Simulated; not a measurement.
# Cr4O6, PBEsol: a self-consistent calculation at fixed positions

Program: an electronic-structure code (development build), plane waves with its own PAW datasets. The cell is strained, with displaced atoms. It was generated, and needn't be a real material.

## Input

Lengths are in Å, energies in eV and positions fractional. Keys for the starting density, mixing and convergence are left out.

```yaml
crystal:
  lattice:
    - [2.520201, 4.180711, 0.035386]
    - [-2.447085, 4.138498, 0.088104]
    - [-0.072616, -2.707823, 4.408864]
  atoms:
    - { symbol: Cr, position: [0.357424, 0.33992, 0.034925], spin: 3.0 }
    - { symbol: Cr, position: [0.143772, 0.156824, 0.458707], spin: 3.0 }
    - { symbol: Cr, position: [0.659929, 0.666884, 0.945117], spin: 3.0 }
    - { symbol: Cr, position: [0.824572, 0.831129, 0.532719], spin: 3.0 }
    - { symbol: O, position: [0.558321, 0.949879, 0.746562] }
    - { symbol: O, position: [0.268262, 0.560536, 0.751833] }
    - { symbol: O, position: [0.905847, 0.268103, 0.741979] }
    - { symbol: O, position: [0.442117, 0.05013, 0.258507] }
    - { symbol: O, position: [0.756153, 0.430997, 0.242807] }
    - { symbol: O, position: [0.051237, 0.756162, 0.228759] }
kpoints:
  mp_grid: { grid: [5, 5, 4], shift: [0.0, 0.5, 0.5] }
magnetization:
  spin_polarized: true
  magnetic_field: -37.59
scf:
  occupations: { method: fermi_dirac }
hamiltonian:
  pseudopotentials: { kind: paw }
  xc: pbesol
basis:
  ecutwfc: 420
```

## Result

- Free energy: -16765.7703 eV per cell, -1676.5770 eV per atom (its zero depends on the PAW datasets)
- Energy extrapolated to zero smearing: -16765.7686 eV per cell
- Valence electrons: 92
- k-points at the start of the run: 50
- Spin: collinear
- Total spin moment of the cell: about 0.0 μB

Electrons near each atom are the smooth valence density's integral over a sphere (radii in Å: Cr 1.40, O 0.95). The spheres may overlap, only waves up to 11 Å⁻¹ are summed, and the values aren't ionic charges. The spin moments are the program's own, from other spheres that don't overlap.

| Atom | Electrons | Spin moment, μB |
|---|---|---|
| Cr 1 | 14.29 | 2.11 |
| Cr 2 | 14.49 | -2.09 |
| Cr 3 | 14.80 | -1.96 |
| Cr 4 | 14.49 | 2.00 |
| O 5 | 5.89 | 0.01 |
| O 6 | 5.76 | 0.00 |
| O 7 | 5.74 | -0.03 |
| O 8 | 5.79 | 0.01 |
| O 9 | 5.80 | 0.00 |
| O 10 | 5.75 | -0.03 |

Long-wave Fourier components of the smooth valence density, as its integral over the cell times exp(-iG·r), in electrons:

| h k l | d, Å | Re | Im |
|---|---|---|---|
| 0 0 1 | 4.448 | 0.02 | 0.81 |
| 1 0 0 | 4.086 | -1.82 | 3.12 |
| 0 1 0 | 4.072 | 0.01 | 0.44 |
| 1 1 -1 | 3.936 | 1.09 | 3.05 |
| 1 0 -1 | 3.619 | -14.8 | 1.47 |
| 1 1 0 | 3.577 | -18.6 | -0.58 |
| 0 1 -1 | 3.519 | -14.9 | 2.13 |
| 0 1 1 | 2.663 | -22.7 | -1.26 |
| 1 0 1 | 2.631 | -23.1 | -2.84 |
| 1 1 -2 | 2.565 | -25.5 | 2.62 |
| 1 -1 0 | 2.483 | 20.1 | -0.01 |
| 2 1 -1 | 2.439 | 20.1 | 0.20 |
| 1 2 -1 | 2.402 | 21.1 | 0.33 |
| 1 1 1 | 2.277 | 1.54 | 1.74 |

This state isn't known to be the ground state.
